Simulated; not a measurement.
# Cd4Na4O6, a composed functional: a self-consistent calculation at fixed positions

Program: an electronic-structure code (development build), plane waves with its own PAW datasets. The cell is a slab in vacuum. It was generated, and needn't be a real material.

## Input

Lengths are in Å, energies in eV and positions fractional. Keys for the starting density, mixing and convergence are left out.

```yaml
crystal:
  lattice:
    - [6.482799, 0.0, 0.0]
    - [-2.78783, -5.777817, 0.0]
    - [0.0, 0.0, 23.11018626]
  atoms:
    - { symbol: Cd, position: [0.348615, 0.095376, 0.50285408] }
    - { symbol: Cd, position: [0.666288, 0.432006, 0.36780318] }
    - { symbol: Cd, position: [0.663474, 0.922248, 0.44041727] }
    - { symbol: Cd, position: [0.327532, 0.581766, 0.57630584] }
    - { symbol: Na, position: [0.154913, 0.409077, 0.42744857] }
    - { symbol: Na, position: [0.852676, 0.085923, 0.56442864] }
    - { symbol: Na, position: [0.865935, 0.598806, 0.51884662] }
    - { symbol: Na, position: [0.143744, 0.919428, 0.3803475] }
    - { symbol: O, position: [0.37887, 0.256178, 0.59136473] }
    - { symbol: O, position: [0.648426, 0.261543, 0.45749893] }
    - { symbol: O, position: [0.636884, 0.748794, 0.63219682] }
    - { symbol: O, position: [0.393036, 0.757437, 0.49442827] }
    - { symbol: O, position: [0.99801, 0.017338, 0.47643756] }
    - { symbol: O, position: [0.002533, 0.501189, 0.60451667] }
kpoints:
  mp_grid: { grid: [3, 3, 1], shift: [0.5, 0.5, 0.0] }
magnetization:
  spin_polarized: false
scf:
  occupations: { method: cold, width: 0.0653 }
  lower_state_search: "off"
hamiltonian:
  pseudopotentials: { kind: paw }
  xc: { exchange: { slater: 0.56, pbe: 0.44 }, correlation: lda }
efield:
  axis: 3
  dipole_correction: true
basis:
  ecutwfc: 420
```

## Result

- Free energy: -42103.5949 eV per cell, -3007.3996 eV per atom (its zero depends on the PAW datasets)
- Energy extrapolated to zero smearing: -42103.5880 eV per cell
- Valence electrons: 152
- k-points at the start of the run: 5
- Spin: not polarised

Electrons near each atom are the smooth valence density's integral over a sphere (radii in Å: Cd 1.40, Na 1.40, O 0.95). The spheres may overlap, only waves up to 11 Å⁻¹ are summed, and the values aren't ionic charges.

| Atom | Electrons |
|---|---|
| Cd 1 | 18.88 |
| Cd 2 | 18.64 |
| Cd 3 | 18.90 |
| Cd 4 | 18.84 |
| Na 5 | 8.21 |
| Na 6 | 8.23 |
| Na 7 | 8.26 |
| Na 8 | 8.18 |
| O 9 | 5.33 |
| O 10 | 5.57 |
| O 11 | 5.24 |
| O 12 | 5.58 |
| O 13 | 5.56 |
| O 14 | 5.38 |

Long-wave Fourier components of the smooth valence density, as its integral over the cell times exp(-iG·r), in electrons:

| h k l | d, Å | Re | Im |
|---|---|---|---|
| 0 0 1 | 23.110 | -132 | -8.98 |
| 0 0 2 | 11.555 | 83.1 | 11.1 |
| 0 0 3 | 7.703 | -28.7 | -5.35 |
| 1 0 0 | 5.839 | -21.2 | 1.62 |
| 0 1 0 | 5.778 | -1.24 | -0.88 |
| 0 0 4 | 5.777 | -8.66 | -2.99 |
| 1 0 1 | 5.661 | 32.1 | 3.79 |
| 1 0 -1 | 5.661 | 4.02 | -0.05 |
| 0 1 1 | 5.605 | -11.0 | -3.66 |
| 0 1 -1 | 5.605 | 2.57 | 5.80 |
| 1 -1 0 | 5.462 | 1.34 | 0.91 |
| 1 -1 1 | 5.315 | -19.0 | -3.13 |
| 1 -1 -1 | 5.315 | 19.5 | -4.31 |
| 1 0 2 | 5.211 | -32.8 | -11.9 |

This state isn't known to be the ground state.
